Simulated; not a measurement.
# Lu2Si2Ir2, HSE06: a self-consistent calculation at fixed positions

Program: an electronic-structure code (development build), plane waves with its own PAW datasets. The cell is a known structure type with other elements put in, then strained and with its atoms displaced. It was generated, and needn't be a real material.

## Input

Lengths are in Å, energies in eV and positions fractional. Keys for the starting density, mixing and convergence are left out.

```yaml
crystal:
  lattice:
    - [2.035258, 3.626668, -0.094418]
    - [-2.046833, 3.63335, -0.097358]
    - [0.004927, -0.185557, 6.931255]
  atoms:
    - { symbol: Lu, position: [0.027994, 0.981963, 0.984588] }
    - { symbol: Lu, position: [0.987723, 0.992322, 0.50871] }
    - { symbol: Si, position: [0.326918, 0.310454, 0.279572] }
    - { symbol: Si, position: [0.346008, 0.332889, 0.707656] }
    - { symbol: Ir, position: [0.625011, 0.671053, 0.21576] }
    - { symbol: Ir, position: [0.651169, 0.60821, 0.752275] }
kpoints:
  mp_grid: { grid: [3, 3, 2], shift: [0, 0, 0] }
magnetization:
  spin_polarized: false
scf:
  occupations: { method: methfessel_paxton, width: 0.0162 }
hamiltonian:
  pseudopotentials: { kind: paw }
  xc: hse06
basis:
  ecutwfc: 420
```

## Result

The hybrid ran on the mesh above. Its free energy and density were then corrected to a 5×5×3 mesh, by adding the change that a PBE run showed between the two meshes.

- Free energy: -54615.4522 eV per cell, -9102.5754 eV per atom (its zero depends on the PAW datasets)
- Valence electrons: 92
- k-points at the start of the run: 10
- Spin: not polarised

Electrons near each atom are the smooth valence density's integral over a sphere (radii in Å: Lu 1.40, Si 1.40, Ir 1.40). The spheres may overlap, only waves up to 11 Å⁻¹ are summed, and the values aren't ionic charges.

| Atom | Electrons |
|---|---|
| Lu 1 | 23.07 |
| Lu 2 | 23.11 |
| Si 3 | 3.78 |
| Si 4 | 4.17 |
| Ir 5 | 16.31 |
| Ir 6 | 16.48 |

Long-wave Fourier components of the smooth valence density, as its integral over the cell times exp(-iG·r), in electrons:

| h k l | d, Å | Re | Im |
|---|---|---|---|
| 0 0 1 | 6.924 | 1.96 | 3.78 |
| 1 1 0 | 3.626 | 32.0 | -19.1 |
| 0 1 0 | 3.562 | 21.5 | 17.7 |
| 1 0 0 | 3.553 | 20.6 | 13.0 |
| 0 0 2 | 3.462 | 12.2 | -3.14 |
| 1 1 -1 | 3.285 | -0.77 | -11.8 |
| 0 1 -1 | 3.203 | -3.27 | 4.64 |
| 1 0 -1 | 3.193 | -0.47 | -5.99 |
| 1 1 1 | 3.144 | 0.21 | -0.72 |
| 0 1 1 | 3.133 | 1.09 | 2.87 |
| 1 0 1 | 3.129 | -2.78 | 1.40 |
| 1 1 -2 | 2.573 | 36.4 | 13.4 |
| 0 1 -2 | 2.517 | 37.9 | -11.0 |
| 1 0 -2 | 2.511 | 37.6 | -16.0 |

This state isn't known to be the ground state.
